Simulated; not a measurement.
# Co2P2, PBEsol +U: a self-consistent calculation at fixed positions

Program: an electronic-structure code (development build), plane waves with its own PAW datasets. The cell is a known structure type with other elements put in, at an estimated volume. It was generated, and needn't be a real material.

## Input

Lengths are in Å, energies in eV and positions fractional. Keys for the starting density, mixing and convergence are left out.

```yaml
crystal:
  lattice:
    - [4.90602553, 2.45301276, 2.45301276]
    - [2.45301276, 4.90602553, 2.45301276]
    - [2.45301276, 2.45301276, 4.90602553]
  symmetry: { detect: false, time_reversal: true }
  atoms:
    - { symbol: Co, position: [0.0, 0.0, 0.0], spin: 4.0 }
    - { symbol: Co, position: [0.5, 0.5, 0.5], spin: 4.0 }
    - { symbol: P, position: [0.25, 0.25, 0.25] }
    - { symbol: P, position: [0.75, 0.75, 0.75] }
kpoints:
  mp_grid: { grid: [6, 6, 6], shift: [0.5, 0.5, 0.5] }
magnetization:
  spin_polarized: true
scf:
  occupations: { method: fermi_dirac, width: 0.0252 }
hamiltonian:
  pseudopotentials: { kind: paw }
  xc: pbesol
  hubbard:
    projectors: all-electron-ortho-atomic
    sites: [{ species: Co, l: d, u_eff: 6.86 }]
basis:
  ecutwfc: 420
```

## Result

- Free energy: -11658.9647 eV per cell, -2914.7412 eV per atom (its zero depends on the PAW datasets)
- Energy extrapolated to zero smearing: -11658.9625 eV per cell
- Valence electrons: 44
- k-points at the start of the run: 108
- Spin: collinear
- Total spin moment of the cell: about 3.6 μB

Electrons near each atom are the smooth valence density's integral over a sphere (radii in Å: Co 1.39, P 1.39). The spheres may overlap, only waves up to 11 Å⁻¹ are summed, and the values aren't ionic charges. The spin moments are the program's own, from other spheres that don't overlap.

| Atom | Electrons | Spin moment, μB |
|---|---|---|
| Co 1 | 16.55 | 1.95 |
| Co 2 | 16.55 | 1.95 |
| P 3 | 4.61 | -0.14 |
| P 4 | 4.61 | -0.14 |

Long-wave Fourier components of the smooth valence density, as its integral over the cell times exp(-iG·r), in electrons:

| h k l | d, Å | Re | Im |
|---|---|---|---|
| 0 0 1 | 2.958 | 0.02 | 0.00 |
| 0 1 0 | 2.958 | -0.02 | 0.00 |
| 1 1 0 | 2.833 | 21.4 | 0.00 |
| 0 1 1 | 2.833 | 21.3 | 0.00 |
| 1 0 1 | 2.833 | 21.4 | 0.00 |
| 2 2 2 | 2.833 | 21.3 | 0.00 |
| 1 2 1 | 2.453 | 24.2 | 0.00 |
| 1 1 2 | 2.453 | 24.2 | 0.00 |
| 2 1 1 | 2.453 | 24.3 | 0.00 |
| 2 2 1 | 2.251 | -0.03 | 0.00 |
| 2 1 2 | 2.251 | 0.03 | 0.00 |
| 2 3 2 | 1.888 | -0.11 | 0.00 |
| 2 2 3 | 1.888 | 0.11 | 0.00 |
| 0 1 -1 | 1.734 | 16.8 | 0.00 |

This state isn't known to be the ground state.
